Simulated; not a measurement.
# C15, r2SCAN: a self-consistent calculation at fixed positions

Program: an electronic-structure code (development build), plane waves with its own PAW datasets. The cell is a crystal's, with a point defect. It was generated, and needn't be a real material.

## Input

Lengths are in Å, energies in eV and positions fractional. Keys for the starting density, mixing and convergence are left out.

```yaml
crystal:
  lattice:
    - [0.0, 3.5794754, 3.5794754]
    - [3.5794754, 0.0, 3.5794754]
    - [3.5794754, 3.5794754, 0.0]
  atoms:
    - { symbol: C, position: [0.0, 0.0, 0.5] }
    - { symbol: C, position: [0.0, 0.5, 0.0] }
    - { symbol: C, position: [0.0, 0.5, 0.5] }
    - { symbol: C, position: [0.5, 0.0, 0.0] }
    - { symbol: C, position: [0.5, 0.0, 0.5] }
    - { symbol: C, position: [0.5, 0.5, 0.0] }
    - { symbol: C, position: [0.5, 0.5, 0.5] }
    - { symbol: C, position: [0.122876738, 0.122876738, 0.122876738], spin: 0.75 }
    - { symbol: C, position: [0.122876738, 0.122876738, 0.631369785], spin: 0.75 }
    - { symbol: C, position: [0.122876738, 0.631369785, 0.122876738], spin: 0.75 }
    - { symbol: C, position: [0.125, 0.625, 0.625] }
    - { symbol: C, position: [0.631369785, 0.122876738, 0.122876738], spin: 0.75 }
    - { symbol: C, position: [0.625, 0.125, 0.625] }
    - { symbol: C, position: [0.625, 0.625, 0.125] }
    - { symbol: C, position: [0.625, 0.625, 0.625] }
kpoints:
  mp_grid: { grid: [4, 4, 4], shift: [0.0, 0.0, 0.0] }
magnetization:
  spin_polarized: true
scf:
  occupations: { method: fermi_dirac, width: 0.0213 }
hamiltonian:
  pseudopotentials: { kind: paw }
  xc: r2scan
basis:
  ecutwfc: 500
total_charge: -1
```

## Result

- Free energy: -3753.4066 eV per cell, -250.2271 eV per atom (its zero depends on the PAW datasets)
- Energy extrapolated to zero smearing: -3753.4057 eV per cell
- Valence electrons: 61
- k-points at the start of the run: 8
- Spin: collinear
- Total spin moment of the cell: about 1.5 μB

Electrons near each atom are the smooth valence density's integral over a sphere (radii in Å: C 1.06). The spheres may overlap, only waves up to 11 Å⁻¹ are summed, and the values aren't ionic charges. The spin moments are the program's own, from other spheres that don't overlap.

| Atom | Electrons | Spin moment, μB |
|---|---|---|
| C 1 | 4.68 | 0.00 |
| C 2 | 4.68 | 0.00 |
| C 3 | 4.68 | 0.00 |
| C 4 | 4.68 | 0.00 |
| C 5 | 4.68 | 0.00 |
| C 6 | 4.68 | 0.00 |
| C 7 | 4.72 | 0.00 |
| C 8 | 4.35 | 0.20 |
| C 9 | 4.35 | 0.20 |
| C 10 | 4.35 | 0.20 |
| C 11 | 4.72 | 0.01 |
| C 12 | 4.35 | 0.20 |
| C 13 | 4.72 | 0.01 |
| C 14 | 4.72 | 0.01 |
| C 15 | 4.72 | 0.01 |

Long-wave Fourier components of the smooth valence density, as its integral over the cell times exp(-iG·r), in electrons:

| h k l | d, Å | Re | Im |
|---|---|---|---|
| 0 0 1 | 4.133 | -2.61 | 0.14 |
| 0 1 0 | 4.133 | -2.61 | 0.14 |
| 1 0 0 | 4.133 | -2.61 | 0.14 |
| 1 1 1 | 4.133 | -2.61 | -0.14 |
| 0 1 1 | 3.579 | -2.30 | 0.00 |
| 1 0 1 | 3.579 | -2.30 | 0.00 |
| 1 1 0 | 3.579 | -2.30 | 0.00 |
| 0 1 -1 | 2.531 | -1.78 | 0.00 |
| 1 0 -1 | 2.531 | -1.78 | 0.00 |
| 1 1 2 | 2.531 | -1.78 | 0.00 |
| 1 2 1 | 2.531 | -1.78 | 0.00 |
| 1 -1 0 | 2.531 | -1.78 | 0.00 |
| 2 1 1 | 2.531 | -1.78 | 0.00 |
| 0 1 2 | 2.159 | -1.38 | 0.07 |

This state isn't known to be the ground state.
